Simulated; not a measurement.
# Eu2Ru4Si2C2, r2SCAN +U: a self-consistent calculation at fixed positions

Program: an electronic-structure code (development build), plane waves with its own PAW datasets. The cell is a known structure type with other elements put in, at an estimated volume. It was generated, and needn't be a real material.

## Input

Lengths are in Å, energies in eV and positions fractional. Keys for the starting density, mixing and convergence are left out.

```yaml
crystal:
  lattice:
    - [3.87931874, 0.0, 0.0]
    - [1.93965937, -5.6057673, 0.0]
    - [0.0, 0.0, -7.24915972]
  atoms:
    - { symbol: Eu, position: [0.04809, 0.90382, 0.75] }
    - { symbol: Eu, position: [0.95191, 0.09618, 0.25] }
    - { symbol: Ru, position: [0.66488, 0.67024, 0.44238] }
    - { symbol: Ru, position: [0.33512, 0.32976, 0.94238] }
    - { symbol: Ru, position: [0.33512, 0.32976, 0.55762] }
    - { symbol: Ru, position: [0.66488, 0.67024, 0.05762] }
    - { symbol: Si, position: [0.76927, 0.46146, 0.75] }
    - { symbol: Si, position: [0.23073, 0.53854, 0.25] }
    - { symbol: C, position: [0.5, 0.0, 0.0] }
    - { symbol: C, position: [0.5, 0.0, 0.5] }
kpoints:
  mp_grid: { grid: [5, 3, 3], shift: [0.0, 0.5, 0.0] }
magnetization:
  spin_polarized: true
scf:
  occupations: { method: fermi_dirac, width: 0.012 }
hamiltonian:
  pseudopotentials: { kind: paw }
  xc: r2scan
  hubbard:
    projectors: all-electron-ortho-atomic
    sites: [{ species: Eu, l: f, u_eff: 4.63 }]
basis:
  ecutwfc: 500
```

## Result

- Free energy: -42908.3959 eV per cell, -4290.8396 eV per atom (its zero depends on the PAW datasets)
- Energy extrapolated to zero smearing: -42908.3936 eV per cell
- Valence electrons: 114
- k-points at the start of the run: 16
- Spin: collinear
- Total spin moment of the cell: about 13.7 μB

Electrons near each atom are the smooth valence density's integral over a sphere (radii in Å: Eu 1.40, Ru 1.40, Si 1.40, C 1.06). The spheres may overlap, only waves up to 11 Å⁻¹ are summed, and the values aren't ionic charges. The spin moments are the program's own, from other spheres that don't overlap.

| Atom | Electrons | Spin moment, μB |
|---|---|---|
| Eu 1 | 14.94 | 6.73 |
| Eu 2 | 14.94 | 6.73 |
| Ru 3 | 15.51 | -0.04 |
| Ru 4 | 15.51 | -0.04 |
| Ru 5 | 15.51 | -0.04 |
| Ru 6 | 15.51 | -0.04 |
| Si 7 | 3.78 | -0.01 |
| Si 8 | 3.78 | -0.01 |
| C 9 | 3.95 | -0.01 |
| C 10 | 3.95 | -0.01 |

Long-wave Fourier components of the smooth valence density, as its integral over the cell times exp(-iG·r), in electrons:

| h k l | d, Å | Re | Im |
|---|---|---|---|
| 0 1 0 | 5.606 | -1.71 | 0.00 |
| 0 1 1 | 4.434 | 2.21 | 0.00 |
| 0 1 -1 | 4.434 | -2.21 | 0.00 |
| 1 0 0 | 3.666 | -6.46 | 0.00 |
| 1 1 0 | 3.666 | -6.45 | 0.00 |
| 0 0 2 | 3.625 | 13.1 | 0.00 |
| 1 0 1 | 3.272 | 16.2 | 0.00 |
| 1 0 -1 | 3.272 | -16.2 | 0.00 |
| 1 1 1 | 3.272 | -16.2 | 0.00 |
| 1 1 -1 | 3.272 | 16.2 | 0.00 |
| 0 1 2 | 3.044 | -23.5 | 0.00 |
| 0 1 -2 | 3.044 | -23.5 | 0.00 |
| 0 2 0 | 2.803 | -7.34 | 0.00 |
| 1 2 0 | 2.691 | 40.9 | 0.00 |

This state isn't known to be the ground state.
